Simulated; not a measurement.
# K2Sn2Sb2, PBEsol with spin-orbit coupling: a self-consistent calculation at fixed positions

Program: an electronic-structure code (development build), plane waves with its own PAW datasets. The cell is strained, with displaced atoms. It was generated, and needn't be a real material.

## Input

Lengths are in Å, energies in eV and positions fractional. Keys for the starting density, mixing and convergence are left out.

```yaml
crystal:
  lattice:
    - [2.161922, 3.764574, -0.003816]
    - [-2.163187, 3.765305, -0.006445]
    - [0.007943, -0.017895, 13.147792]
  atoms:
    - { symbol: K, position: [0.354684, 0.325764, 0.704659] }
    - { symbol: K, position: [0.658332, 0.657645, 0.207434] }
    - { symbol: Sn, position: [0.02183, 0.98386, 0.003603] }
    - { symbol: Sn, position: [0.000225, 0.016553, 0.505869] }
    - { symbol: Sb, position: [0.310033, 0.328495, 0.387923] }
    - { symbol: Sb, position: [0.656364, 0.675591, 0.887356] }
kpoints:
  mp_grid: { grid: [5, 5, 2], shift: [0.0, 0.0, 0.5] }
magnetization:
  noncollinear: true
  spin_orbit: true
scf:
  occupations: { method: methfessel_paxton, width: 0.0184 }
hamiltonian:
  pseudopotentials: { kind: paw_fr }
  xc: pbesol
basis:
  ecutwfc: 420
```

## Result

- Free energy: -27758.4693 eV per cell, -4626.4115 eV per atom (its zero depends on the PAW datasets)
- Energy extrapolated to zero smearing: -27758.4693 eV per cell
- Valence electrons: 76
- k-points at the start of the run: 25
- Spin: spinor wavefunctions, with every site's spin moment under 0.01 μB

Electrons near each atom are the smooth valence density's integral over a sphere (radii in Å: K 1.40, Sn 1.40, Sb 1.40). The spheres may overlap, only waves up to 11 Å⁻¹ are summed, and the values aren't ionic charges.

| Atom | Electrons |
|---|---|
| K 1 | 7.84 |
| K 2 | 7.84 |
| Sn 3 | 12.20 |
| Sn 4 | 12.20 |
| Sb 5 | 13.14 |
| Sb 6 | 13.14 |

Long-wave Fourier components of the smooth valence density, as its integral over the cell times exp(-iG·r), in electrons:

| h k l | d, Å | Re | Im |
|---|---|---|---|
| 0 0 1 | 13.148 | -0.17 | 0.19 |
| 0 0 2 | 6.574 | 15.6 | 16.7 |
| 0 0 3 | 4.383 | 0.17 | 0.62 |
| 1 1 0 | 3.765 | 2.43 | -2.50 |
| 0 1 0 | 3.751 | 3.53 | -0.22 |
| 1 0 0 | 3.750 | 2.66 | -2.04 |
| 1 1 -1 | 3.622 | 0.60 | -16.1 |
| 1 1 1 | 3.617 | 2.04 | -14.0 |
| 0 1 -1 | 3.609 | 2.17 | 17.7 |
| 1 0 -1 | 3.606 | 1.27 | 16.5 |
| 1 0 1 | 3.606 | -3.98 | 13.6 |
| 0 1 1 | 3.605 | -1.96 | 19.3 |
| 0 0 4 | 3.287 | 4.05 | 13.4 |
| 1 1 -2 | 3.271 | 18.5 | 8.30 |

This state isn't known to be the ground state.
